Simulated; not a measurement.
# Lu4Se8Ge2, PBE: a self-consistent calculation at fixed positions

Program: an electronic-structure code (development build), plane waves with its own PAW datasets. The cell is a slab in vacuum. It was generated, and needn't be a real material.

## Input

Lengths are in Å, energies in eV and positions fractional. Keys for the starting density, mixing and convergence are left out.

```yaml
crystal:
  lattice:
    - [8.362013, 0.0, 0.0]
    - [4.323022, -7.239896, 0.0]
    - [0.0, 0.0, 19.672414]
  atoms:
    - { symbol: Lu, position: [0.725071, 0.739032, 0.090265] }
    - { symbol: Lu, position: [0.919624, 0.903397, 0.270262] }
    - { symbol: Lu, position: [0.229465, 0.708146, 0.107612] }
    - { symbol: Lu, position: [0.739286, 0.213852, 0.101473] }
    - { symbol: Se, position: [0.441079, 0.389241, 0.02212] }
    - { symbol: Se, position: [0.87951, 0.893132, 0.024646] }
    - { symbol: Se, position: [0.914793, 0.362446, 0.015198] }
    - { symbol: Se, position: [0.08224, 0.57456, 0.193929] }
    - { symbol: Se, position: [0.581687, 0.571585, 0.189808] }
    - { symbol: Se, position: [0.100013, 0.071075, 0.175566] }
    - { symbol: Se, position: [0.364512, 0.915314, 0.007653] }
    - { symbol: Se, position: [0.566573, 0.052451, 0.189774] }
    - { symbol: Ge, position: [0.194205, 0.250113, 0.222643] }
    - { symbol: Ge, position: [0.586125, 0.559865, 0.310548] }
kpoints:
  mp_grid: { grid: [3, 3, 1], shift: [0.5, 0.0, 0.0] }
magnetization:
  spin_polarized: false
scf:
  occupations: { method: fermi_dirac }
  lower_state_search: "off"
hamiltonian:
  pseudopotentials: { kind: paw }
  xc: pbe
basis:
  ecutwfc: 420
```

## Result

- Free energy: -111279.4498 eV per cell, -7948.5321 eV per atom (its zero depends on the PAW datasets)
- Energy extrapolated to zero smearing: -111279.2430 eV per cell
- Valence electrons: 256
- k-points at the start of the run: 5
- Spin: not polarised

Electrons near each atom are the smooth valence density's integral over a sphere (radii in Å: Lu 1.40, Se 1.40, Ge 1.40). The spheres may overlap, only waves up to 11 Å⁻¹ are summed, and the values aren't ionic charges.

| Atom | Electrons |
|---|---|
| Lu 1 | 22.73 |
| Lu 2 | 22.60 |
| Lu 3 | 22.72 |
| Lu 4 | 22.79 |
| Se 5 | 14.89 |
| Se 6 | 15.07 |
| Se 7 | 14.74 |
| Se 8 | 15.15 |
| Se 9 | 15.05 |
| Se 10 | 15.14 |
| Se 11 | 14.70 |
| Se 12 | 14.95 |
| Ge 13 | 12.84 |
| Ge 14 | 12.52 |

Long-wave Fourier components of the smooth valence density, as its integral over the cell times exp(-iG·r), in electrons:

| h k l | d, Å | Re | Im |
|---|---|---|---|
| 0 0 1 | 19.672 | 142 | -159 |
| 0 0 2 | 9.836 | -6.25 | -114 |
| 1 1 0 | 7.303 | 27.1 | 11.9 |
| 0 1 0 | 7.240 | 8.61 | 25.3 |
| 1 0 0 | 7.179 | 9.40 | 26.8 |
| 1 1 1 | 6.846 | 25.4 | -12.5 |
| 1 1 -1 | 6.846 | -0.65 | 21.0 |
| 0 1 1 | 6.794 | 24.1 | 2.95 |
| 0 1 -1 | 6.794 | -13.3 | 14.9 |
| 1 0 1 | 6.744 | 15.6 | 1.95 |
| 1 0 -1 | 6.744 | -14.9 | 24.7 |
| 0 0 3 | 6.558 | -5.55 | -23.3 |
| 1 1 2 | 5.863 | 15.2 | -18.5 |
| 1 1 -2 | 5.863 | -5.54 | 0.95 |

This state isn't known to be the ground state.
